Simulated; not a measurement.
# Si2TmFe2, a composed functional: a self-consistent calculation at fixed positions

Program: an electronic-structure code (development build), plane waves with its own PAW datasets. The cell is a known structure type with other elements put in, at an estimated volume. It was generated, and needn't be a real material.

## Input

Lengths are in Å, energies in eV and positions fractional. Keys for the starting density, mixing and convergence are left out.

```yaml
crystal:
  lattice:
    - [0.0, 3.839174, 0.0]
    - [3.839174, 0.0, 0.0]
    - [1.919587, 1.919587, -5.088681]
  atoms:
    - { symbol: Si, position: [0.375, 0.375, 0.25] }
    - { symbol: Si, position: [0.625, 0.625, 0.75] }
    - { symbol: Tm, position: [0.0, 0.0, 0.0] }
    - { symbol: Fe, position: [0.75, 0.25, 0.5] }
    - { symbol: Fe, position: [0.25, 0.75, 0.5] }
kpoints:
  mp_grid: { grid: [5, 5, 4], shift: [0.5, 0.5, 0.5] }
magnetization:
  spin_polarized: false
scf:
  occupations: { method: fermi_dirac }
  lower_state_search: "off"
hamiltonian:
  pseudopotentials: { kind: paw }
  xc: { exchange: b88, correlation: lyp }
basis:
  ecutwfc: 420
```

## Result

- Free energy: -23191.8392 eV per cell, -4638.3678 eV per atom (its zero depends on the PAW datasets)
- Energy extrapolated to zero smearing: -23191.5830 eV per cell
- Valence electrons: 63
- k-points at the start of the run: 30
- Spin: not polarised

Electrons near each atom are the smooth valence density's integral over a sphere (radii in Å: Si 1.40, Tm 1.40, Fe 1.40). The spheres may overlap, only waves up to 11 Å⁻¹ are summed, and the values aren't ionic charges.

| Atom | Electrons |
|---|---|
| Si 1 | 3.90 |
| Si 2 | 3.90 |
| Tm 3 | 20.98 |
| Fe 4 | 16.17 |
| Fe 5 | 16.17 |

Long-wave Fourier components of the smooth valence density, as its integral over the cell times exp(-iG·r), in electrons:

| h k l | d, Å | Re | Im |
|---|---|---|---|
| 0 0 1 | 5.089 | -8.66 | 0.00 |
| 0 1 0 | 3.592 | 14.9 | 0.00 |
| 0 1 1 | 3.592 | 14.9 | 0.00 |
| 1 0 0 | 3.592 | 14.9 | 0.00 |
| 1 0 1 | 3.592 | 14.9 | 0.00 |
| 1 1 1 | 2.715 | -5.14 | 0.00 |
| 1 -1 0 | 2.715 | -5.14 | 0.00 |
| 0 0 2 | 2.544 | 33.4 | 0.00 |
| 0 1 2 | 2.542 | 15.1 | 0.00 |
| 0 1 -1 | 2.542 | 15.1 | 0.00 |
| 1 0 2 | 2.542 | 15.1 | 0.00 |
| 1 0 -1 | 2.542 | 15.1 | 0.00 |
| 1 1 0 | 2.395 | 33.3 | 0.00 |
| 1 1 2 | 2.395 | 33.3 | 0.00 |

This state isn't known to be the ground state.
